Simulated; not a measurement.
# TbO2, PBE +U with spin-orbit coupling: a self-consistent calculation at fixed positions

Program: an electronic-structure code (development build), plane waves with its own PAW datasets. The cell is a known structure type with other elements put in, at an estimated volume. It was generated, and needn't be a real material.

## Input

Lengths are in Å, energies in eV and positions fractional. Keys for the starting density, mixing and convergence are left out.

```yaml
crystal:
  lattice:
    - [0.0, 2.63489244, 2.63489244]
    - [2.63489244, 0.0, 2.63489244]
    - [2.63489244, 2.63489244, 0.0]
  atoms:
    - { symbol: Tb, position: [0.0, 0.0, 0.0] }
    - { symbol: O, position: [0.25, 0.25, 0.25] }
    - { symbol: O, position: [0.75, 0.75, 0.75] }
kpoints:
  mp_grid: { grid: [6, 6, 6], shift: [0.0, 0.0, 0.0] }
magnetization:
  noncollinear: true
  spin_orbit: true
scf:
  occupations: { method: gaussian, width: 0.0492 }
hamiltonian:
  pseudopotentials: { kind: paw_fr }
  xc: pbe
  hubbard:
    projectors: all-electron-ortho-atomic
    sites: [{ species: Tb, l: f, u_eff: 4.84 }]
basis:
  ecutwfc: 420
```

## Result

- Free energy: -11086.8385 eV per cell, -3695.6128 eV per atom (its zero depends on the PAW datasets)
- Energy extrapolated to zero smearing: -11086.8342 eV per cell
- Valence electrons: 31
- k-points at the start of the run: 112 (the crystal's symmetry wasn't imposed)
- Spin: spinor wavefunctions, with every site's spin moment under 0.01 μB

Electrons near each atom are the smooth valence density's integral over a sphere (radii in Å: Tb 1.40, O 0.95). The spheres may overlap, only waves up to 11 Å⁻¹ are summed, and the values aren't ionic charges.

| Atom | Electrons |
|---|---|
| Tb 1 | 17.05 |
| O 2 | 5.65 |
| O 3 | 5.65 |

Eigenvalues of the Hubbard occupation matrices (spin and orbital together):

- Tb 1 4f: 0.02 0.02 0.02 0.02 0.05 0.05 0.97 0.97 0.99 0.99 0.99 0.99 1.00 1.00

Long-wave Fourier components of the smooth valence density, as its integral over the cell times exp(-iG·r), in electrons:

| h k l | d, Å | Re | Im |
|---|---|---|---|
| 0 0 1 | 3.042 | 11.7 | 0.00 |
| 0 1 0 | 3.042 | 11.7 | 0.00 |
| 1 0 0 | 3.042 | 11.7 | 0.00 |
| 1 1 1 | 3.042 | 11.7 | 0.00 |
| 0 1 1 | 2.635 | 2.14 | 0.00 |
| 1 0 1 | 2.635 | 2.14 | 0.00 |
| 1 1 0 | 2.635 | 2.14 | 0.00 |
| 0 1 -1 | 1.863 | 12.3 | 0.00 |
| 1 0 -1 | 1.863 | 12.3 | 0.00 |
| 1 1 2 | 1.863 | 12.3 | 0.00 |
| 1 -1 0 | 1.863 | 12.3 | 0.00 |
| 1 2 1 | 1.863 | 12.3 | 0.00 |
| 2 1 1 | 1.863 | 12.3 | 0.00 |
| 0 1 2 | 1.589 | 5.16 | 0.00 |

A later search on this cell and these settings reached a state 1789 meV per atom lower, so the state above isn't the ground state. An open f shell has many self-consistent states, and a run often ends in a higher one.
